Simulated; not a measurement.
# NaCoS2, PBE with spin-orbit coupling: a self-consistent calculation at fixed positions

Program: an electronic-structure code (development build), plane waves with its own PAW datasets. The cell is a known structure type with other elements put in, then strained and with its atoms displaced. It was generated, and needn't be a real material.

## Input

Lengths are in Å, energies in eV and positions fractional. Keys for the starting density, mixing and convergence are left out.

```yaml
crystal:
  lattice:
    - [1.761594, 3.038864, -0.004887]
    - [-1.857815, 3.094416, -0.021231]
    - [0.059969, -2.070161, 6.448381]
  atoms:
    - { symbol: Na, position: [0.998101, 0.971232, 0.956537] }
    - { symbol: Co, position: [0.389115, 0.547011, 0.513739], spin: 3, spin_axis: [0.00885, -0.30566, 0.9521] }
    - { symbol: S, position: [0.199947, 0.225545, 0.699412] }
    - { symbol: S, position: [0.768162, 0.786037, 0.305918] }
kpoints:
  mp_grid: { grid: [6, 6, 3], shift: [0.0, 0.0, 0.5] }
magnetization:
  noncollinear: true
  spin_orbit: true
scf:
  occupations: { method: fermi_dirac }
hamiltonian:
  pseudopotentials: { kind: paw_fr }
  xc: pbe
basis:
  ecutwfc: 420
```

## Result

- Free energy: -8418.8523 eV per cell, -2104.7131 eV per atom (its zero depends on the PAW datasets)
- Energy extrapolated to zero smearing: -8418.8253 eV per cell
- Valence electrons: 38
- k-points at the start of the run: 108
- Spin: spinor wavefunctions, with every site's spin moment under 0.01 μB

Electrons near each atom are the smooth valence density's integral over a sphere (radii in Å: Na 1.40, Co 1.39, S 1.32). The spheres may overlap, only waves up to 11 Å⁻¹ are summed, and the values aren't ionic charges.

| Atom | Electrons |
|---|---|
| Na 1 | 8.36 |
| Co 2 | 16.72 |
| S 3 | 5.39 |
| S 4 | 5.27 |

Long-wave Fourier components of the smooth valence density, as its integral over the cell times exp(-iG·r), in electrons:

| h k l | d, Å | Re | Im |
|---|---|---|---|
| 0 0 1 | 6.439 | -11.1 | 3.62 |
| 0 0 2 | 3.220 | 13.9 | 1.49 |
| 0 1 0 | 3.112 | -4.56 | 4.87 |
| 1 0 0 | 3.038 | -1.84 | -7.92 |
| 1 1 -1 | 3.031 | -4.87 | -6.44 |
| 0 1 -1 | 3.013 | 13.7 | -3.17 |
| 1 0 -1 | 2.927 | 10.1 | 6.48 |
| 1 1 0 | 2.915 | 13.2 | 5.83 |
| 0 1 1 | 2.630 | 19.9 | -1.80 |
| 1 1 -2 | 2.598 | 19.2 | 4.54 |
| 1 0 1 | 2.598 | 18.8 | 8.70 |
| 0 1 -2 | 2.460 | -3.93 | -0.76 |
| 1 0 -2 | 2.402 | -0.55 | -11.3 |
| 1 1 1 | 2.392 | -3.00 | -0.67 |

This state isn't known to be the ground state.
